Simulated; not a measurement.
# O6W2, r2SCAN with spin-orbit coupling: a self-consistent calculation at fixed positions

Program: an electronic-structure code (development build), plane waves with its own PAW datasets. The cell is strained, with displaced atoms. It was generated, and needn't be a real material.

## Input

Lengths are in Å, energies in eV and positions fractional. Keys for the starting density, mixing and convergence are left out.

```yaml
crystal:
  lattice:
    - [5.52881462, 0.04134269, 0.04943886]
    - [0.04134269, 5.45559457, -0.05089903]
    - [0.03331208, -0.03429595, 3.70186727]
  atoms:
    - { symbol: O, position: [0.26608745, 0.23305749, 0.46813349] }
    - { symbol: O, position: [0.73983521, 0.75407656, 0.52256272] }
    - { symbol: W, position: [0.26436862, 0.25006885, 0.9176462], spin: 1, spin_axis: [0.009, -0.00926, 0.99992] }
    - { symbol: W, position: [0.76888489, 0.72751723, 0.04452161], spin: 1, spin_axis: [0.009, -0.00926, 0.99992] }
    - { symbol: O, position: [0.98537669, 0.99765608, 0.01485195] }
    - { symbol: O, position: [0.50359286, 0.00372654, 0.99388119] }
    - { symbol: O, position: [0.51334026, 0.50238878, 0.99886953] }
    - { symbol: O, position: [0.0116845, 0.49705404, 0.00350597] }
kpoints:
  mp_grid: { grid: [3, 4, 5], shift: [0.5, 0.5, 0.5] }
magnetization:
  noncollinear: true
  spin_orbit: true
scf:
  occupations: { method: fermi_dirac }
hamiltonian:
  pseudopotentials: { kind: paw_fr }
  xc: r2scan
basis:
  ecutwfc: 500
```

## Result

- Free energy: -24158.9746 eV per cell, -3019.8718 eV per atom (its zero depends on the PAW datasets)
- Energy extrapolated to zero smearing: -24158.9746 eV per cell
- Valence electrons: 64
- k-points at the start of the run: 60
- Spin: spinor wavefunctions, with every site's spin moment under 0.01 μB

Electrons near each atom are the smooth valence density's integral over a sphere (radii in Å: O 0.95, W 1.40). The spheres may overlap, only waves up to 11 Å⁻¹ are summed, and the values aren't ionic charges.

| Atom | Electrons |
|---|---|
| O 1 | 5.99 |
| O 2 | 5.91 |
| W 3 | 13.56 |
| W 4 | 13.59 |
| O 5 | 5.72 |
| O 6 | 5.73 |
| O 7 | 5.79 |
| O 8 | 5.86 |

Long-wave Fourier components of the smooth valence density, as the integral over the cell of the density times exp(-iG·r), in electrons:

| h k l | d, Å | Re | Im |
|---|---|---|---|
| 1 0 0 | 5.528 | -0.66 | 0.73 |
| 0 1 0 | 5.454 | -0.70 | -0.11 |
| 1 1 0 | 3.913 | -27.9 | 0.96 |
| 1 -1 0 | 3.853 | 27.2 | -3.19 |
| 0 0 1 | 3.701 | 25.8 | 1.25 |
| 1 0 1 | 3.101 | 5.12 | -0.15 |
| 0 1 -1 | 3.090 | -5.73 | 0.41 |
| 1 0 -1 | 3.050 | -3.10 | 2.35 |
| 0 1 1 | 3.036 | 2.45 | 0.47 |
| 2 0 0 | 2.764 | -4.12 | 2.32 |
| 0 2 0 | 2.727 | -3.92 | -2.52 |
| 1 -1 1 | 2.704 | 2.69 | -0.44 |
| 1 1 -1 | 2.689 | -2.92 | 2.58 |
| 1 1 1 | 2.688 | -3.43 | -0.58 |

This state isn't known to be the ground state.
